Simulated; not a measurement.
# Ta4Sb4, r2SCAN: a self-consistent calculation at fixed positions

Program: an electronic-structure code (development build), plane waves with its own PAW datasets. The cell is a known structure type with other elements put in, then strained and with its atoms displaced. It was generated, and needn't be a real material.

## Input

Lengths are in Å, energies in eV and positions fractional. Keys for the starting density, mixing and convergence are left out.

```yaml
crystal:
  lattice:
    - [3.875152, 0.047843, 0.051473]
    - [-1.896143, 3.443975, -0.049359]
    - [0.172163, -0.091235, 13.341678]
  atoms:
    - { symbol: Ta, position: [0.323003, 0.678514, 0.126888] }
    - { symbol: Ta, position: [0.694874, 0.385902, 0.629041] }
    - { symbol: Ta, position: [0.336612, 0.672764, 0.378783] }
    - { symbol: Ta, position: [0.650585, 0.286651, 0.877364] }
    - { symbol: Sb, position: [0.965114, 0.991403, 0.994337] }
    - { symbol: Sb, position: [0.955861, 0.964458, 0.501645] }
    - { symbol: Sb, position: [0.69943, 0.352421, 0.239931] }
    - { symbol: Sb, position: [0.329911, 0.688804, 0.745527] }
kpoints:
  mp_grid: { grid: [5, 5, 2], shift: [0.0, 0.0, 0.5] }
magnetization:
  spin_polarized: false
scf:
  occupations: { method: fermi_dirac }
  lower_state_search: "off"
hamiltonian:
  pseudopotentials: { kind: paw }
  xc: r2scan
basis:
  ecutwfc: 500
```

## Result

- Free energy: -65769.9070 eV per cell, -8221.2384 eV per atom (its zero depends on the PAW datasets)
- Energy extrapolated to zero smearing: -65769.7991 eV per cell
- Valence electrons: 112
- k-points at the start of the run: 25
- Spin: not polarised

Electrons near each atom are the smooth valence density's integral over a sphere (radii in Å: Ta 1.40, Sb 1.40). The spheres may overlap, only waves up to 11 Å⁻¹ are summed, and the values aren't ionic charges.

| Atom | Electrons |
|---|---|
| Ta 1 | 11.17 |
| Ta 2 | 11.21 |
| Ta 3 | 11.05 |
| Ta 4 | 11.16 |
| Sb 5 | 13.48 |
| Sb 6 | 13.48 |
| Sb 7 | 13.43 |
| Sb 8 | 13.46 |

Long-wave Fourier components of the smooth valence density, as its integral over the cell times exp(-iG·r), in electrons:

| h k l | d, Å | Re | Im |
|---|---|---|---|
| 0 0 1 | 13.337 | 0.54 | 0.89 |
| 0 0 2 | 6.669 | 0.04 | -1.75 |
| 0 0 3 | 4.446 | -1.22 | 0.98 |
| 0 1 0 | 3.467 | -4.39 | 5.21 |
| 1 0 0 | 3.417 | -2.86 | 5.62 |
| 0 1 -1 | 3.367 | 1.83 | -6.43 |
| 1 -1 0 | 3.347 | -8.25 | 1.37 |
| 0 1 1 | 3.344 | 3.87 | -2.28 |
| 0 0 4 | 3.334 | 9.10 | 6.83 |
| 1 0 1 | 3.324 | -1.52 | -1.34 |
| 1 0 -1 | 3.297 | -0.18 | 0.75 |
| 1 -1 1 | 3.269 | -0.61 | 1.00 |
| 1 -1 -1 | 3.224 | -3.94 | 0.22 |
| 0 1 -2 | 3.094 | 25.1 | -3.31 |

This state isn't known to be the ground state.
